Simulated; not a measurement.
# Sr2H2Br2, PBE: a self-consistent calculation at fixed positions

Program: an electronic-structure code (development build), plane waves with its own PAW datasets. The cell is a known structure type with other elements put in, at an estimated volume. It was generated, and needn't be a real material.

## Input

Lengths are in Å, energies in eV and positions fractional. Keys for the starting density, mixing and convergence are left out.

```yaml
crystal:
  lattice:
    - [3.944259, 0.0, 0.0]
    - [0.0, 3.944259, 0.0]
    - [0.0, 0.0, 8.087878]
  atoms:
    - { symbol: Sr, position: [0.0, 0.5, 0.14] }
    - { symbol: Sr, position: [0.5, 0.0, 0.86] }
    - { symbol: H, position: [0.0, 0.0, 0.0] }
    - { symbol: H, position: [0.5, 0.5, 0.0] }
    - { symbol: Br, position: [0.0, 0.5, 0.67] }
    - { symbol: Br, position: [0.5, 0.0, 0.33] }
kpoints:
  mp_grid: { grid: [5, 5, 3], shift: [0.0, 0.0, 0.5] }
magnetization:
  spin_polarized: false
scf:
  occupations: { method: fermi_dirac }
  lower_state_search: "off"
hamiltonian:
  pseudopotentials: { kind: paw }
  xc: pbe
basis:
  ecutwfc: 420
```

## Result

- Free energy: -12694.1800 eV per cell, -2115.6967 eV per atom (its zero depends on the PAW datasets)
- Energy extrapolated to zero smearing: -12694.1800 eV per cell
- Valence electrons: 36
- k-points at the start of the run: 12
- Spin: not polarised

Electrons near each atom are the smooth valence density's integral over a sphere (radii in Å: Sr 1.40, H 0.66, Br 1.40). The spheres may overlap, only waves up to 11 Å⁻¹ are summed, and the values aren't ionic charges.

| Atom | Electrons |
|---|---|
| Sr 1 | 8.12 |
| Sr 2 | 8.12 |
| H 3 | 0.72 |
| H 4 | 0.72 |
| Br 5 | 6.10 |
| Br 6 | 6.10 |

Long-wave Fourier components of the smooth valence density, as its integral over the cell times exp(-iG·r), in electrons:

| h k l | d, Å | Re | Im |
|---|---|---|---|
| 0 0 1 | 8.088 | 7.04 | 0.00 |
| 0 0 2 | 4.044 | -5.11 | 0.00 |
| 0 1 1 | 3.545 | 0.00 | 1.88 |
| 0 1 -1 | 3.545 | 0.00 | -1.88 |
| 1 0 1 | 3.545 | 0.00 | -1.88 |
| 1 0 -1 | 3.545 | 0.00 | 1.88 |
| 0 1 2 | 2.824 | 0.00 | 12.8 |
| 0 1 -2 | 2.824 | 0.00 | -12.8 |
| 1 0 2 | 2.824 | 0.00 | -12.8 |
| 1 0 -2 | 2.824 | 0.00 | 12.8 |
| 1 1 0 | 2.789 | -11.8 | 0.00 |
| 1 -1 0 | 2.789 | -11.8 | 0.00 |
| 0 0 3 | 2.696 | -1.14 | 0.00 |
| 1 1 1 | 2.637 | -1.47 | 0.00 |

This state isn't known to be the ground state.
